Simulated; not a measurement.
# N8Ta2Lu2, a composed functional: a self-consistent calculation at fixed positions

Program: an electronic-structure code (development build), plane waves with its own PAW datasets. The cell is a known structure type with other elements put in, at an estimated volume. It was generated, and needn't be a real material.

## Input

Lengths are in Å, energies in eV and positions fractional. Keys for the starting density, mixing and convergence are left out.

```yaml
crystal:
  lattice:
    - [5.254095, 0.0, 0.0]
    - [0.0, 5.43859, 0.0]
    - [-0.537592, 0.0, 5.047069]
  atoms:
    - { symbol: "N", position: [0.0995, 0.0844, 0.2505] }
    - { symbol: "N", position: [0.4005, 0.0844, 0.7495] }
    - { symbol: "N", position: [0.9005, 0.9156, 0.7495] }
    - { symbol: "N", position: [0.5995, 0.9156, 0.2505] }
    - { symbol: "N", position: [0.5018, 0.433, 0.2704] }
    - { symbol: "N", position: [0.9982, 0.433, 0.7296] }
    - { symbol: "N", position: [0.4982, 0.567, 0.7296] }
    - { symbol: "N", position: [0.0018, 0.567, 0.2704] }
    - { symbol: Ta, position: [0.25, 0.3038, 0.0] }
    - { symbol: Ta, position: [0.75, 0.6962, 0.0] }
    - { symbol: Lu, position: [0.25, 0.7681, 0.5] }
    - { symbol: Lu, position: [0.75, 0.2319, 0.5] }
kpoints:
  mp_grid: { grid: [4, 4, 4], shift: [0.5, 0.5, 0.0] }
magnetization:
  spin_polarized: false
scf:
  occupations: { method: fermi_dirac }
  lower_state_search: "off"
hamiltonian:
  pseudopotentials: { kind: paw }
  xc: { exchange: rpbe, correlation: pbe }
total_charge: -1
basis:
  ecutwfc: 420
```

## Result

- Free energy: -52447.8146 eV per cell, -4370.6512 eV per atom (its zero depends on the PAW datasets)
- Energy extrapolated to zero smearing: -52447.6731 eV per cell
- Valence electrons: 117
- k-points at the start of the run: 16
- Spin: not polarised

Electrons near each atom are the smooth valence density's integral over a sphere (radii in Å: N 1.02, Ta 1.40, Lu 1.40). The spheres may overlap, only waves up to 11 Å⁻¹ are summed, and the values aren't ionic charges.

| Atom | Electrons |
|---|---|
| N 1 | 4.79 |
| N 2 | 4.79 |
| N 3 | 4.79 |
| N 4 | 4.79 |
| N 5 | 5.00 |
| N 6 | 5.00 |
| N 7 | 5.00 |
| N 8 | 5.00 |
| Ta 9 | 12.06 |
| Ta 10 | 12.06 |
| Lu 11 | 23.65 |
| Lu 12 | 23.65 |

Long-wave Fourier components of the smooth valence density, as its integral over the cell times exp(-iG·r), in electrons:

| h k l | d, Å | Re | Im |
|---|---|---|---|
| 0 1 0 | 5.439 | -2.69 | 0.00 |
| 0 0 1 | 5.047 | -25.5 | 0.00 |
| 1 1 0 | 3.768 | 18.4 | 0.00 |
| 1 -1 0 | 3.768 | -18.4 | 0.00 |
| 0 1 1 | 3.700 | -7.85 | 0.00 |
| 0 1 -1 | 3.700 | -7.85 | 0.00 |
| 1 1 -1 | 3.136 | -48.2 | 0.00 |
| 1 -1 -1 | 3.136 | 48.2 | 0.00 |
| 1 1 1 | 2.914 | -45.5 | 0.00 |
| 1 -1 1 | 2.914 | 45.5 | 0.00 |
| 0 2 0 | 2.719 | -26.1 | 0.00 |
| 2 0 0 | 2.612 | -26.7 | 0.00 |
| 0 0 2 | 2.523 | 18.3 | 0.00 |
| 2 0 -1 | 2.427 | 29.4 | 0.00 |

This state isn't known to be the ground state.
